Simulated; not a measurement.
# Cs2I6Pt, PBE: a self-consistent calculation at fixed positions

Program: an electronic-structure code (development build), plane waves with its own PAW datasets. The cell is a known structure type with other elements put in, then strained and with its atoms displaced. It was generated, and needn't be a real material.

## Input

Lengths are in Å, energies in eV and positions fractional. Keys for the starting density, mixing and convergence are left out.

```yaml
crystal:
  lattice:
    - [0.331002, 5.537522, 5.262481]
    - [6.112585, -0.160393, 5.753876]
    - [5.881857, 5.79819, 0.070335]
  atoms:
    - { symbol: Cs, position: [0.279221, 0.26908, 0.217868] }
    - { symbol: Cs, position: [0.73939, 0.760103, 0.755606] }
    - { symbol: I, position: [0.239787, 0.235461, 0.777185] }
    - { symbol: I, position: [0.777377, 0.754439, 0.272286] }
    - { symbol: I, position: [0.775971, 0.224565, 0.236596] }
    - { symbol: I, position: [0.243052, 0.76805, 0.750111] }
    - { symbol: I, position: [0.265922, 0.781587, 0.251282] }
    - { symbol: I, position: [0.726319, 0.264097, 0.753093] }
    - { symbol: Pt, position: [0.979951, 0.008316, 0.023101] }
kpoints:
  mp_grid: { grid: [3, 3, 3], shift: [0.5, 0.0, 0.0] }
magnetization:
  spin_polarized: false
scf:
  occupations: { method: fermi_dirac }
  lower_state_search: "off"
hamiltonian:
  pseudopotentials: { kind: paw }
  xc: pbe
basis:
  ecutwfc: 420
```

## Result

- Free energy: -68948.2701 eV per cell, -7660.9189 eV per atom (its zero depends on the PAW datasets)
- Energy extrapolated to zero smearing: -68948.2210 eV per cell
- Valence electrons: 138
- k-points at the start of the run: 14
- Spin: not polarised

Electrons near each atom are the smooth valence density's integral over a sphere (radii in Å: Cs 1.40, I 1.40, Pt 1.40). The spheres may overlap, only waves up to 11 Å⁻¹ are summed, and the values aren't ionic charges.

| Atom | Electrons |
|---|---|
| Cs 1 | 6.69 |
| Cs 2 | 6.69 |
| I 3 | 15.10 |
| I 4 | 15.13 |
| I 5 | 15.15 |
| I 6 | 15.05 |
| I 7 | 15.02 |
| I 8 | 15.03 |
| Pt 9 | 16.92 |

Long-wave Fourier components of the smooth valence density, as the integral over the cell of the density times exp(-iG·r), in electrons:

| h k l | d, Å | Re | Im |
|---|---|---|---|
| 0 1 0 | 6.902 | 23.4 | -0.88 |
| 1 1 1 | 6.630 | 18.4 | -1.29 |
| 0 0 1 | 6.527 | 19.3 | -2.11 |
| 1 0 0 | 6.130 | 16.8 | 1.55 |
| 0 1 1 | 5.809 | 31.2 | -12.9 |
| 1 0 1 | 5.735 | 30.9 | -7.42 |
| 1 1 0 | 5.441 | 31.2 | -0.79 |
| 1 2 1 | 4.186 | -2.56 | -7.06 |
| 1 1 2 | 4.129 | -3.48 | -8.41 |
| 0 1 -1 | 4.107 | -1.92 | -2.30 |
| 1 -1 0 | 4.035 | -1.57 | -1.58 |
| 2 1 1 | 3.805 | -0.14 | 6.16 |
| 1 0 -1 | 3.786 | -3.01 | 3.16 |
| 0 2 1 | 3.585 | 9.03 | -4.60 |

This state isn't known to be the ground state.
